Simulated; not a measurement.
# Cd8Mo4P8, PBE: a self-consistent calculation at fixed positions

Program: an electronic-structure code (development build), plane waves with its own PAW datasets. The cell is a slab in vacuum. It was generated, and needn't be a real material.

## Input

Lengths are in Å, energies in eV and positions fractional. Keys for the starting density, mixing and convergence are left out.

```yaml
crystal:
  lattice:
    - [4.097356, 0.0, 0.0]
    - [1.949165, 3.510384, 0.0]
    - [0.0, 0.0, 40.23499356]
  atoms:
    - { symbol: Cd, position: [0.295946, 0.366326, 0.18833956] }
    - { symbol: Cd, position: [0.262731, 0.457978, 0.35856653] }
    - { symbol: Cd, position: [0.286518, 0.366486, 0.52472094] }
    - { symbol: Cd, position: [0.255509, 0.39577, 0.69573465] }
    - { symbol: Cd, position: [0.686364, 0.683607, 0.30605938] }
    - { symbol: Cd, position: [0.700069, 0.646992, 0.47438928] }
    - { symbol: Cd, position: [0.606942, 0.70119, 0.6471519] }
    - { symbol: Cd, position: [0.706114, 0.69785, 0.81166044] }
    - { symbol: Mo, position: [0.995978, 0.946366, 0.25604787] }
    - { symbol: Mo, position: [0.057726, 0.987324, 0.42904549] }
    - { symbol: Mo, position: [0.87045, 0.134931, 0.58436164] }
    - { symbol: Mo, position: [0.952318, 0.038437, 0.76341231] }
    - { symbol: P, position: [0.288929, 0.37907, 0.28912975] }
    - { symbol: P, position: [0.278203, 0.268354, 0.46066626] }
    - { symbol: P, position: [0.198088, 0.47431, 0.63178555] }
    - { symbol: P, position: [0.317398, 0.424684, 0.79503818] }
    - { symbol: P, position: [0.780719, 0.701065, 0.21212347] }
    - { symbol: P, position: [0.536554, 0.646667, 0.38373746] }
    - { symbol: P, position: [0.546638, 0.764197, 0.55057049] }
    - { symbol: P, position: [0.608158, 0.863665, 0.71131131] }
kpoints:
  mp_grid: { grid: [5, 5, 1], shift: [0.0, 0.5, 0.0] }
magnetization:
  spin_polarized: false
scf:
  occupations: { method: fermi_dirac }
hamiltonian:
  pseudopotentials: { kind: paw }
  xc: pbe
basis:
  ecutwfc: 420
efield:
  axis: 3
  dipole_correction: true
```

## Result

- Free energy: -91886.4927 eV per cell, -4594.3246 eV per atom (its zero depends on the PAW datasets)
- Energy extrapolated to zero smearing: -91886.1669 eV per cell
- Valence electrons: 256
- k-points at the start of the run: 13
- Spin: not polarised

Electrons near each atom are the smooth valence density's integral over a sphere (radii in Å: Cd 1.40, Mo 1.40, P 1.39). The spheres may overlap, only waves up to 11 Å⁻¹ are summed, and the values aren't ionic charges.

| Atom | Electrons |
|---|---|
| Cd 1 | 18.97 |
| Cd 2 | 19.25 |
| Cd 3 | 18.94 |
| Cd 4 | 19.29 |
| Cd 5 | 19.04 |
| Cd 6 | 19.20 |
| Cd 7 | 19.12 |
| Cd 8 | 18.99 |
| Mo 9 | 12.53 |
| Mo 10 | 12.67 |
| Mo 11 | 12.25 |
| Mo 12 | 12.38 |
| P 13 | 4.90 |
| P 14 | 5.36 |
| P 15 | 4.83 |
| P 16 | 4.83 |
| P 17 | 4.90 |
| P 18 | 5.39 |
| P 19 | 4.65 |
| P 20 | 5.13 |

Long-wave Fourier components of the smooth valence density, as its integral over the cell times exp(-iG·r), in electrons:

| h k l | d, Å | Re | Im |
|---|---|---|---|
| 0 0 1 | 40.235 | -103 | 2.04 |
| 0 0 2 | 20.117 | -51.3 | 2.76 |
| 0 0 3 | 13.412 | -6.09 | -1.96 |
| 0 0 4 | 10.059 | 25.3 | -1.27 |
| 0 0 5 | 8.047 | 5.22 | -7.05 |
| 0 0 6 | 6.706 | 39.9 | 12.1 |
| 0 0 7 | 5.748 | -25.9 | 0.35 |
| 0 0 8 | 5.029 | -36.3 | -6.85 |
| 0 0 9 | 4.471 | 2.95 | -6.86 |
| 0 0 10 | 4.024 | 15.6 | 13.8 |
| 0 0 11 | 3.658 | 33.7 | 0.83 |
| 1 0 0 | 3.582 | -10.6 | -5.02 |
| 1 0 1 | 3.568 | -12.6 | -0.29 |
| 1 0 -1 | 3.568 | 25.6 | 10.1 |

This state isn't known to be the ground state.
